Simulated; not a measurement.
# Ba2Zr2S2O2, r2SCAN: a self-consistent calculation at fixed positions

Program: an electronic-structure code (development build), plane waves with its own PAW datasets. The cell is a known structure type with other elements put in, then strained and with its atoms displaced. It was generated, and needn't be a real material.

## Input

Lengths are in Å, energies in eV and positions fractional. Keys for the starting density, mixing and convergence are left out.

```yaml
crystal:
  lattice:
    - [4.102015, 0.066302, -0.085091]
    - [1.943452, -6.731203, -0.073223]
    - [0.131387, -0.0292, -6.232432]
  atoms:
    - { symbol: Ba, position: [0.39648, 0.219736, 0.74989] }
    - { symbol: Ba, position: [0.621717, 0.77294, 0.260443] }
    - { symbol: Zr, position: [0.096699, 0.816931, 0.727301] }
    - { symbol: Zr, position: [0.95719, 0.185377, 0.236293] }
    - { symbol: S, position: [0.705328, 0.618708, 0.744462] }
    - { symbol: S, position: [0.326207, 0.388324, 0.259084] }
    - { symbol: O, position: [0.030706, 0.010451, 0.001056] }
    - { symbol: O, position: [0.002334, 0.986943, 0.495224] }
kpoints:
  mp_grid: { grid: [5, 3, 3], shift: [0.0, 0.0, 0.5] }
magnetization:
  spin_polarized: false
scf:
  occupations: { method: cold, width: 0.012 }
  lower_state_search: "off"
hamiltonian:
  pseudopotentials: { kind: paw }
  xc: r2scan
basis:
  ecutwfc: 500
```

## Result

- Free energy: -23278.2857 eV per cell, -2909.7857 eV per atom (its zero depends on the PAW datasets)
- Energy extrapolated to zero smearing: -23278.2858 eV per cell
- Valence electrons: 68
- k-points at the start of the run: 23
- Spin: not polarised

Electrons near each atom are the smooth valence density's integral over a sphere (radii in Å: Ba 1.40, Zr 1.40, S 1.32, O 0.95). The spheres may overlap, only waves up to 11 Å⁻¹ are summed, and the values aren't ionic charges.

| Atom | Electrons |
|---|---|
| Ba 1 | 7.43 |
| Ba 2 | 7.43 |
| Zr 3 | 10.67 |
| Zr 4 | 10.60 |
| S 5 | 5.51 |
| S 6 | 5.51 |
| O 7 | 5.78 |
| O 8 | 5.84 |

Long-wave Fourier components of the smooth valence density, as its integral over the cell times exp(-iG·r), in electrons:

| h k l | d, Å | Re | Im |
|---|---|---|---|
| 0 1 0 | 6.761 | 14.3 | 0.28 |
| 0 0 1 | 6.228 | -1.52 | -0.26 |
| 0 1 1 | 4.604 | -9.44 | -2.64 |
| 0 1 -1 | 4.558 | 9.57 | -3.21 |
| 1 0 0 | 3.957 | 13.2 | -2.67 |
| 1 1 0 | 3.887 | 10.9 | -2.39 |
| 1 0 1 | 3.398 | 5.02 | -1.17 |
| 0 2 0 | 3.381 | -6.61 | -0.10 |
| 1 1 1 | 3.363 | -8.24 | -1.62 |
| 1 0 -1 | 3.285 | -4.79 | 0.58 |
| 1 1 -1 | 3.236 | 7.30 | -3.12 |
| 0 0 2 | 3.114 | -15.9 | -2.01 |
| 1 -1 0 | 3.082 | 17.5 | -1.68 |
| 1 2 0 | 2.984 | 13.3 | -0.81 |

This state isn't known to be the ground state.
